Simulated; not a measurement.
# Si2Ir2Tb, r2SCAN: a self-consistent calculation at fixed positions

Program: an electronic-structure code (development build), plane waves with its own PAW datasets. The cell is strained, with displaced atoms. It was generated, and needn't be a real material.

## Input

Lengths are in Å, energies in eV and positions fractional. Keys for the starting density, mixing and convergence are left out.

```yaml
crystal:
  lattice:
    - [-0.005718, 3.945754, 0.021729]
    - [3.990858, -0.005718, -0.008169]
    - [2.00262, 1.943287, -4.722459]
  atoms:
    - { symbol: Si, position: [0.317789, 0.398239, 0.288757] }
    - { symbol: Si, position: [0.676265, 0.631466, 0.753139] }
    - { symbol: Ir, position: [0.761237, 0.249593, 0.478729] }
    - { symbol: Ir, position: [0.237982, 0.751471, 0.517483] }
    - { symbol: Tb, position: [0.024961, 0.988909, 0.98276] }
kpoints:
  mp_grid: { grid: [5, 5, 4], shift: [0.5, 0.5, 0.0] }
magnetization:
  spin_polarized: true
scf:
  occupations: { method: methfessel_paxton, width: 0.0119 }
hamiltonian:
  pseudopotentials: { kind: paw }
  xc: r2scan
basis:
  ecutwfc: 500
```

## Result

- Free energy: -35135.6276 eV per cell, -7027.1255 eV per atom (its zero depends on the PAW datasets)
- Energy extrapolated to zero smearing: -35135.6276 eV per cell
- Valence electrons: 61
- k-points at the start of the run: 51
- Spin: collinear
- Total spin moment of the cell: about 6.0 μB

Electrons near each atom are the smooth valence density's integral over a sphere (radii in Å: Si 1.40, Ir 1.40, Tb 1.40). The spheres may overlap, only waves up to 11 Å⁻¹ are summed, and the values aren't ionic charges. The spin moments are the program's own, from other spheres that don't overlap.

| Atom | Electrons | Spin moment, μB |
|---|---|---|
| Si 1 | 5.10 | -0.01 |
| Si 2 | 4.61 | -0.01 |
| Ir 3 | 16.77 | 0.00 |
| Ir 4 | 16.81 | 0.00 |
| Tb 5 | 16.89 | 5.97 |

Long-wave Fourier components of the smooth valence density, as the integral over the cell of the density times exp(-iG·r), in electrons:

| h k l | d, Å | Re | Im |
|---|---|---|---|
| 0 0 1 | 4.729 | -12.5 | 1.37 |
| 0 1 1 | 3.682 | 8.03 | 2.82 |
| 0 1 0 | 3.671 | 10.7 | 1.18 |
| 1 0 0 | 3.656 | 13.4 | -2.10 |
| 1 0 1 | 3.627 | 11.4 | -0.29 |
| 1 -1 0 | 2.810 | -6.49 | -2.33 |
| 1 1 1 | 2.802 | -6.13 | -0.39 |
| 0 1 2 | 2.479 | 14.2 | 2.48 |
| 1 0 -1 | 2.477 | 7.22 | -2.36 |
| 0 1 -1 | 2.469 | 12.4 | -0.38 |
| 1 0 2 | 2.450 | 7.54 | 0.34 |
| 1 -1 -1 | 2.427 | 23.7 | -3.34 |
| 1 1 0 | 2.416 | 24.5 | -0.77 |
| 1 1 2 | 2.405 | 24.5 | 1.54 |

This state isn't known to be the ground state. An open f shell has many self-consistent states, and a run often ends in a higher one.
